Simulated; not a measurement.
# S4ZnFe2, PBE: a self-consistent calculation at fixed positions

Program: an electronic-structure code (development build), plane waves with its own PAW datasets. The cell is a known structure type with other elements put in, at an estimated volume. It was generated, and needn't be a real material.

## Input

Lengths are in Å, energies in eV and positions fractional. Keys for the starting density, mixing and convergence are left out.

```yaml
crystal:
  lattice:
    - [3.592943, 0.0, 0.0]
    - [-1.796472, 3.111582, 0.0]
    - [-1.796472, 1.037194, 11.528523]
  atoms:
    - { symbol: S, position: [0.459, 0.541, 0.377] }
    - { symbol: S, position: [0.294, 0.706, 0.882] }
    - { symbol: S, position: [0.872, 0.128, 0.616] }
    - { symbol: S, position: [0.04, 0.96, 0.12] }
    - { symbol: Zn, position: [0.396, 0.604, 0.188] }
    - { symbol: Fe, position: [0.166, 0.834, 0.498] }
    - { symbol: Fe, position: [0.937, 0.063, 0.811] }
kpoints:
  mp_grid: { grid: [6, 6, 2], shift: [0.0, 0.0, 0.5] }
magnetization:
  spin_polarized: false
scf:
  occupations: { method: fermi_dirac }
  lower_state_search: "off"
hamiltonian:
  pseudopotentials: { kind: paw }
  xc: pbe
basis:
  ecutwfc: 420
```

## Result

- Free energy: -15889.5390 eV per cell, -2269.9341 eV per atom (its zero depends on the PAW datasets)
- Energy extrapolated to zero smearing: -15889.4042 eV per cell
- Valence electrons: 68
- k-points at the start of the run: 21
- Spin: not polarised

Electrons near each atom are the smooth valence density's integral over a sphere (radii in Å: S 1.32, Zn 1.40, Fe 1.40). The spheres may overlap, only waves up to 11 Å⁻¹ are summed, and the values aren't ionic charges.

| Atom | Electrons |
|---|---|
| S 1 | 5.31 |
| S 2 | 5.39 |
| S 3 | 5.29 |
| S 4 | 5.48 |
| Zn 5 | 11.93 |
| Fe 6 | 15.43 |
| Fe 7 | 15.90 |

Long-wave Fourier components of the smooth valence density, as its integral over the cell times exp(-iG·r), in electrons:

| h k l | d, Å | Re | Im |
|---|---|---|---|
| 0 0 1 | 11.528 | -5.28 | 3.21 |
| 0 0 2 | 5.764 | -2.18 | 2.77 |
| 0 0 3 | 3.843 | -33.1 | -1.75 |
| 1 0 0 | 3.099 | 11.0 | -12.8 |
| 1 -1 -1 | 3.099 | 11.0 | 12.8 |
| 0 1 0 | 3.099 | 11.0 | 12.8 |
| 1 0 -1 | 3.062 | 6.99 | -10.4 |
| 1 -1 0 | 3.062 | 6.99 | 10.4 |
| 0 1 1 | 3.062 | 6.99 | 10.4 |
| 1 0 1 | 2.928 | -11.8 | 22.6 |
| 1 -1 -2 | 2.928 | -11.8 | -22.6 |
| 0 1 -1 | 2.928 | -11.8 | -22.6 |
| 0 0 4 | 2.882 | 2.09 | -2.66 |
| 1 0 -2 | 2.838 | 5.32 | -14.0 |

This state isn't known to be the ground state.
